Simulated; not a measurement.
# O8PrCu4Ta2, PBE: a self-consistent calculation at fixed positions

Program: an electronic-structure code (development build), plane waves with its own PAW datasets. The cell is a known structure type with other elements put in, at an estimated volume. It was generated, and needn't be a real material.

## Input

Lengths are in Å, energies in eV and positions fractional. Keys for the starting density, mixing and convergence are left out.

```yaml
crystal:
  lattice:
    - [-3.660064, 0.0, 0.0]
    - [0.0, -3.677952, 0.0]
    - [0.0, 1.838976, 12.860692]
  atoms:
    - { symbol: O, position: [0.5, 0.0552, 0.1104] }
    - { symbol: O, position: [0.5, 0.9448, 0.8896] }
    - { symbol: Pr, position: [0.5, 0.5, 0.0] }
    - { symbol: Cu, position: [0.0, 0.21338, 0.42676] }
    - { symbol: Cu, position: [0.0, 0.78662, 0.57324] }
    - { symbol: Cu, position: [0.0, 0.06426, 0.12852] }
    - { symbol: Cu, position: [0.0, 0.93574, 0.87148] }
    - { symbol: O, position: [0.0, 0.7179, 0.4358] }
    - { symbol: O, position: [0.0, 0.2821, 0.5642] }
    - { symbol: O, position: [0.0, 0.5549, 0.1098] }
    - { symbol: O, position: [0.0, 0.4451, 0.8902] }
    - { symbol: O, position: [0.0, 0.1461, 0.2922] }
    - { symbol: O, position: [0.0, 0.8539, 0.7078] }
    - { symbol: Ta, position: [0.5, 0.63625, 0.2725] }
    - { symbol: Ta, position: [0.5, 0.36375, 0.7275] }
kpoints:
  mp_grid: { grid: [5, 5, 2], shift: [0.5, 0.0, 0.0] }
magnetization:
  spin_polarized: false
scf:
  occupations: { method: fermi_dirac, width: 0.1442 }
  lower_state_search: "off"
hamiltonian:
  pseudopotentials: { kind: paw }
  xc: pbe
basis:
  ecutwfc: 420
```

## Result

- Free energy: -57827.4732 eV per cell, -3855.1649 eV per atom (its zero depends on the PAW datasets)
- Energy extrapolated to zero smearing: -57826.8451 eV per cell
- Valence electrons: 163
- k-points at the start of the run: 18
- Spin: not polarised

Electrons near each atom are the smooth valence density's integral over a sphere (radii in Å: O 0.95, Pr 1.40, Cu 1.40, Ta 1.40). The spheres may overlap, only waves up to 11 Å⁻¹ are summed, and the values aren't ionic charges.

| Atom | Electrons |
|---|---|
| O 1 | 5.78 |
| O 2 | 5.78 |
| Pr 3 | 10.81 |
| Cu 4 | 20.42 |
| Cu 5 | 20.42 |
| Cu 6 | 20.12 |
| Cu 7 | 20.12 |
| O 8 | 5.76 |
| O 9 | 5.76 |
| O 10 | 5.77 |
| O 11 | 5.77 |
| O 12 | 5.67 |
| O 13 | 5.67 |
| Ta 14 | 10.62 |
| Ta 15 | 10.62 |

Long-wave Fourier components of the smooth valence density, as its integral over the cell times exp(-iG·r), in electrons:

| h k l | d, Å | Re | Im |
|---|---|---|---|
| 0 0 1 | 12.861 | 5.41 | 0.00 |
| 0 0 2 | 6.430 | 12.0 | 0.00 |
| 0 0 3 | 4.287 | -21.6 | 0.00 |
| 1 0 0 | 3.660 | 59.2 | 0.00 |
| 0 1 0 | 3.641 | 22.5 | 0.00 |
| 0 1 -1 | 3.641 | 22.5 | 0.00 |
| 1 0 1 | 3.520 | -22.4 | 0.00 |
| 1 0 -1 | 3.520 | -22.4 | 0.00 |
| 0 1 1 | 3.380 | -6.42 | 0.00 |
| 0 1 -2 | 3.380 | -6.42 | 0.00 |
| 0 0 4 | 3.215 | -33.0 | 0.00 |
| 1 0 2 | 3.181 | 22.2 | 0.00 |
| 1 0 -2 | 3.181 | 22.2 | 0.00 |
| 0 1 2 | 2.992 | 4.94 | 0.00 |

This state isn't known to be the ground state.
